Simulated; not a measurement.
# Zr2Zn3Cd, r2SCAN: a self-consistent calculation at fixed positions

Program: an electronic-structure code (development build), plane waves with its own PAW datasets. The cell is a crystal's, with a point defect. It was generated, and needn't be a real material.

## Input

Lengths are in Å, energies in eV and positions fractional. Keys for the starting density, mixing and convergence are left out.

```yaml
crystal:
  lattice:
    - [-0.001312, 3.829732, 3.809015]
    - [3.845852, -0.005932, 3.813635]
    - [3.852838, 3.841338, -0.012918]
  atoms:
    - { symbol: Zr, position: [0.998627, 0.982601, 0.038199] }
    - { symbol: Zr, position: [0.301921, 0.27828, 0.179896] }
    - { symbol: Zn, position: [0.618784, 0.690296, 0.666549] }
    - { symbol: Cd, position: [0.037088, 0.697907, 0.612235] }
    - { symbol: Zn, position: [0.602081, 0.674671, 0.145413] }
    - { symbol: Zn, position: [0.604972, 0.147495, 0.668813] }
kpoints:
  mp_grid: { grid: [4, 4, 4], shift: [0.5, 0.0, 0.5] }
magnetization:
  spin_polarized: false
scf:
  occupations: { method: cold, width: 0.2591 }
  lower_state_search: "off"
hamiltonian:
  pseudopotentials: { kind: paw }
  xc: r2scan
basis:
  ecutwfc: 500
```

## Result

- Free energy: -26634.1779 eV per cell, -4439.0296 eV per atom (its zero depends on the PAW datasets)
- Energy extrapolated to zero smearing: -26634.1684 eV per cell
- Valence electrons: 80
- k-points at the start of the run: 32
- Spin: not polarised

Electrons near each atom are the smooth valence density's integral over a sphere (radii in Å: Zr 1.40, Zn 1.40, Cd 1.40). The spheres may overlap, only waves up to 11 Å⁻¹ are summed, and the values aren't ionic charges.

| Atom | Electrons |
|---|---|
| Zr 1 | 9.92 |
| Zr 2 | 9.89 |
| Zn 3 | 11.78 |
| Cd 4 | 19.22 |
| Zn 5 | 11.46 |
| Zn 6 | 11.54 |

Long-wave Fourier components of the smooth valence density, as its integral over the cell times exp(-iG·r), in electrons:

| h k l | d, Å | Re | Im |
|---|---|---|---|
| 0 0 1 | 4.441 | -4.52 | 10.6 |
| 0 1 0 | 4.430 | -0.65 | 18.5 |
| 1 0 0 | 4.423 | -1.72 | 7.31 |
| 1 1 1 | 4.421 | -8.37 | -14.1 |
| 0 1 1 | 3.850 | -3.47 | -7.52 |
| 1 0 1 | 3.838 | -13.0 | 0.63 |
| 1 1 0 | 3.818 | -5.46 | 11.2 |
| 1 1 2 | 2.720 | 16.1 | 8.52 |
| 1 -1 0 | 2.716 | 10.1 | -7.06 |
| 1 0 -1 | 2.714 | 4.73 | -4.70 |
| 0 1 -1 | 2.713 | 11.8 | -8.39 |
| 1 2 1 | 2.708 | 17.3 | 0.96 |
| 2 1 1 | 2.701 | 9.56 | -8.91 |
| 0 1 2 | 2.322 | 17.8 | 6.58 |

This state isn't known to be the ground state.
